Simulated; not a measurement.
# Si4Nd2, r2SCAN: a self-consistent calculation at fixed positions

Program: an electronic-structure code (development build), plane waves with its own PAW datasets. The cell is a slab in vacuum. It was generated, and needn't be a real material.

## Input

Lengths are in Å, energies in eV and positions fractional. Keys for the starting density, mixing and convergence are left out.

```yaml
crystal:
  lattice:
    - [4.03084, 0.0, 0.0]
    - [-0.078159, -4.044629, 0.0]
    - [0.0, 0.0, 22.32661297]
  atoms:
    - { symbol: Si, position: [0.820944, 0.812112, 0.57161409] }
    - { symbol: Si, position: [0.797981, 0.274099, 0.42597617] }
    - { symbol: Si, position: [0.332391, 0.782127, 0.61928843] }
    - { symbol: Si, position: [0.783687, 0.779412, 0.47475915] }
    - { symbol: Nd, position: [0.339781, 0.3078, 0.52444629] }
    - { symbol: Nd, position: [0.272368, 0.785313, 0.38071158] }
kpoints:
  mp_grid: { grid: [5, 5, 1], shift: [0.5, 0.5, 0.0] }
magnetization:
  spin_polarized: false
scf:
  occupations: { method: fermi_dirac }
  lower_state_search: standard
hamiltonian:
  pseudopotentials: { kind: paw }
  xc: r2scan
efield:
  axis: 3
  dipole_correction: true
basis:
  ecutwfc: 500
```

## Result

- Free energy: -17241.8348 eV per cell, -2873.6391 eV per atom (its zero depends on the PAW datasets)
- Energy extrapolated to zero smearing: -17241.4950 eV per cell
- Valence electrons: 44
- k-points at the start of the run: 13
- Spin: not polarised

Electrons near each atom are the smooth valence density's integral over a sphere (radii in Å: Si 1.40, Nd 1.40). The spheres may overlap, only waves up to 11 Å⁻¹ are summed, and the values aren't ionic charges.

| Atom | Electrons |
|---|---|
| Si 1 | 3.78 |
| Si 2 | 3.66 |
| Si 3 | 3.35 |
| Si 4 | 3.96 |
| Nd 5 | 11.69 |
| Nd 6 | 11.60 |

Long-wave Fourier components of the smooth valence density, as its integral over the cell times exp(-iG·r), in electrons:

| h k l | d, Å | Re | Im |
|---|---|---|---|
| 0 0 1 | 22.327 | -37.5 | -5.23 |
| 0 0 2 | 11.163 | 21.7 | 6.68 |
| 0 0 3 | 7.442 | -5.52 | -3.22 |
| 0 0 4 | 5.582 | -3.81 | -3.24 |
| 0 0 5 | 4.465 | 4.43 | 9.23 |
| 0 1 0 | 4.045 | -0.04 | 3.91 |
| 1 0 0 | 4.030 | -5.09 | -12.1 |
| 0 1 1 | 3.980 | 4.98 | -2.38 |
| 0 1 -1 | 3.980 | -3.68 | -0.14 |
| 1 0 1 | 3.966 | 1.46 | 9.12 |
| 1 0 -1 | 3.966 | 7.67 | 10.2 |
| 0 1 2 | 3.803 | -8.62 | -3.19 |
| 0 1 -2 | 3.803 | 4.46 | -6.68 |
| 1 0 2 | 3.791 | 0.51 | -2.76 |

This state isn't known to be the ground state.
